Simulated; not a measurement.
# Ca4Cu2O6, r2SCAN +U: a self-consistent calculation at fixed positions

Program: an electronic-structure code (development build), plane waves with its own PAW datasets. The cell matches entry 2002257 of the Crystallography Open Database, at 0.968 times its volume per atom.

## Input

Lengths are in Å, energies in eV and positions fractional. Keys for the starting density, mixing and convergence are left out.

```yaml
crystal:
  lattice:
    - [0.0, 0.0, 3.22409929]
    - [12.10793224, 0.0, 0.0]
    - [0.0, 3.73853059, 0.0]
  atoms:
    - { symbol: Ca, position: [0.0, 0.65, 0.5], spin: 0.0 }
    - { symbol: Ca, position: [0.5, 0.15, 0.0], spin: 0.0 }
    - { symbol: Ca, position: [0.0, 0.35, 0.5], spin: 0.0 }
    - { symbol: Ca, position: [0.5, 0.85, 0.0], spin: 0.0 }
    - { symbol: Cu, position: [0.0, 0.0, 0.5], spin: 1.0 }
    - { symbol: Cu, position: [0.5, 0.5, 0.0], spin: 1.0 }
    - { symbol: O, position: [0.0, 0.84, 0.5], spin: 0.0 }
    - { symbol: O, position: [0.5, 0.34, 0.0], spin: 0.0 }
    - { symbol: O, position: [0.0, 0.16, 0.5], spin: 0.0 }
    - { symbol: O, position: [0.5, 0.66, 0.0], spin: 0.0 }
    - { symbol: O, position: [0.0, 0.0, 0.0], spin: 0.0 }
    - { symbol: O, position: [0.5, 0.5, 0.5], spin: 0.0 }
kpoints:
  mp_grid: { grid: [6, 2, 5], shift: [0.0, 0.5, 0.5] }
magnetization:
  spin_polarized: true
scf:
  occupations: { method: fermi_dirac }
hamiltonian:
  pseudopotentials: { kind: paw }
  xc: r2scan
  hubbard:
    projectors: all-electron-ortho-atomic
    sites: [{ species: Cu, l: d, u_eff: 1.01 }]
basis:
  ecutwfc: 500
```

## Result

- Free energy: -23973.4463 eV per cell, -1997.7872 eV per atom (its zero depends on the PAW datasets)
- Energy extrapolated to zero smearing: -23973.4166 eV per cell
- Valence electrons: 114
- k-points at the start of the run: 12
- Spin: collinear
- Total spin moment of the cell: about 0.4 μB

Electrons near each atom are the smooth valence density's integral over a sphere (radii in Å: Ca 1.40, Cu 1.40, O 0.95). The spheres may overlap, only waves up to 11 Å⁻¹ are summed, and the values aren't ionic charges. The spin moments are the program's own, from other spheres that don't overlap.

| Atom | Electrons | Spin moment, μB |
|---|---|---|
| Ca 1 | 8.65 | 0.00 |
| Ca 2 | 8.65 | 0.00 |
| Ca 3 | 8.65 | 0.00 |
| Ca 4 | 8.65 | 0.00 |
| Cu 5 | 19.50 | 0.12 |
| Cu 6 | 19.50 | 0.12 |
| O 7 | 5.71 | 0.02 |
| O 8 | 5.71 | 0.02 |
| O 9 | 5.71 | 0.02 |
| O 10 | 5.71 | 0.02 |
| O 11 | 5.78 | 0.03 |
| O 12 | 5.78 | 0.03 |

Long-wave Fourier components of the smooth valence density, as its integral over the cell times exp(-iG·r), in electrons:

| h k l | d, Å | Re | Im |
|---|---|---|---|
| 0 2 0 | 6.054 | 26.4 | 0.00 |
| 0 1 1 | 3.572 | -16.6 | 0.00 |
| 0 1 -1 | 3.572 | -16.6 | 0.00 |
| 1 1 0 | 3.115 | 35.0 | 0.00 |
| 1 -1 0 | 3.115 | 35.0 | 0.00 |
| 0 4 0 | 3.027 | 7.97 | 0.00 |
| 0 3 1 | 2.743 | -22.0 | 0.00 |
| 0 3 -1 | 2.743 | -22.0 | 0.00 |
| 1 3 0 | 2.519 | 37.0 | 0.00 |
| 1 -3 0 | 2.519 | 37.0 | 0.00 |
| 1 0 1 | 2.442 | -52.4 | 0.00 |
| 1 0 -1 | 2.442 | -52.4 | 0.00 |
| 1 2 1 | 2.264 | -6.38 | 0.00 |
| 1 2 -1 | 2.264 | -6.38 | 0.00 |

This state isn't known to be the ground state.
